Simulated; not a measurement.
# Te8Rb2Gd2, PBE: a self-consistent calculation at fixed positions

Program: an electronic-structure code (development build), plane waves with its own PAW datasets. The cell is a slab in vacuum. It was generated, and needn't be a real material.

## Input

Lengths are in Å, energies in eV and positions fractional. Keys for the starting density, mixing and convergence are left out.

```yaml
crystal:
  lattice:
    - [6.889237, 0.0, 0.0]
    - [0.197638, 9.252733, 0.0]
    - [0.0, 0.0, 15.82394]
  atoms:
    - { symbol: Te, position: [0.105592, 0.27179, 0.419183] }
    - { symbol: Te, position: [0.614454, 0.283533, 0.313758] }
    - { symbol: Te, position: [0.380251, 0.270822, 0.093026] }
    - { symbol: Te, position: [0.875656, 0.329979, 0.18581] }
    - { symbol: Te, position: [0.446859, 0.648096, 0.393955] }
    - { symbol: Te, position: [0.882446, 0.691518, 0.316886] }
    - { symbol: Te, position: [0.127866, 0.714079, 0.087463] }
    - { symbol: Te, position: [0.641757, 0.680145, 0.193458] }
    - { symbol: Rb, position: [0.226536, 0.010491, 0.24501] }
    - { symbol: Rb, position: [0.786756, 0.038965, 0.031303] }
    - { symbol: Gd, position: [0.213234, 0.476459, 0.227063] }
    - { symbol: Gd, position: [0.657071, 0.516314, 0.026543] }
kpoints:
  mp_grid: { grid: [3, 2, 1], shift: [0.5, 0.5, 0.0] }
magnetization:
  spin_polarized: false
scf:
  occupations: { method: fermi_dirac }
  lower_state_search: "off"
hamiltonian:
  pseudopotentials: { kind: paw }
  xc: pbe
basis:
  ecutwfc: 420
```

## Result

- Free energy: -81028.6254 eV per cell, -6752.3854 eV per atom (its zero depends on the PAW datasets)
- Energy extrapolated to zero smearing: -81027.6116 eV per cell
- Valence electrons: 182
- k-points at the start of the run: 3
- Spin: not polarised

Electrons near each atom are the smooth valence density's integral over a sphere (radii in Å: Te 1.40, Rb 1.40, Gd 1.40). The spheres may overlap, only waves up to 11 Å⁻¹ are summed, and the values aren't ionic charges.

| Atom | Electrons |
|---|---|
| Te 1 | 13.90 |
| Te 2 | 13.94 |
| Te 3 | 14.12 |
| Te 4 | 14.17 |
| Te 5 | 13.89 |
| Te 6 | 14.07 |
| Te 7 | 14.04 |
| Te 8 | 14.15 |
| Rb 9 | 7.45 |
| Rb 10 | 7.44 |
| Gd 11 | 15.81 |
| Gd 12 | 15.79 |

Long-wave Fourier components of the smooth valence density, as its integral over the cell times exp(-iG·r), in electrons:

| h k l | d, Å | Re | Im |
|---|---|---|---|
| 0 0 1 | 15.824 | 27.8 | -123 |
| 0 1 0 | 9.253 | -55.7 | -6.65 |
| 0 1 1 | 7.987 | -11.5 | 41.2 |
| 0 1 -1 | 7.987 | -4.52 | -36.0 |
| 0 0 2 | 7.912 | -18.2 | -12.6 |
| 1 0 0 | 6.888 | -3.92 | 3.66 |
| 1 0 1 | 6.315 | -4.75 | 10.8 |
| 1 0 -1 | 6.315 | -5.21 | 12.2 |
| 0 1 2 | 6.013 | 7.67 | 2.41 |
| 0 1 -2 | 6.013 | 9.68 | -5.67 |
| 1 1 0 | 5.582 | 2.47 | -5.47 |
| 1 -1 0 | 5.469 | 17.5 | -4.83 |
| 0 0 3 | 5.275 | 13.8 | -22.9 |
| 1 1 1 | 5.264 | 6.63 | 17.4 |

This state isn't known to be the ground state.
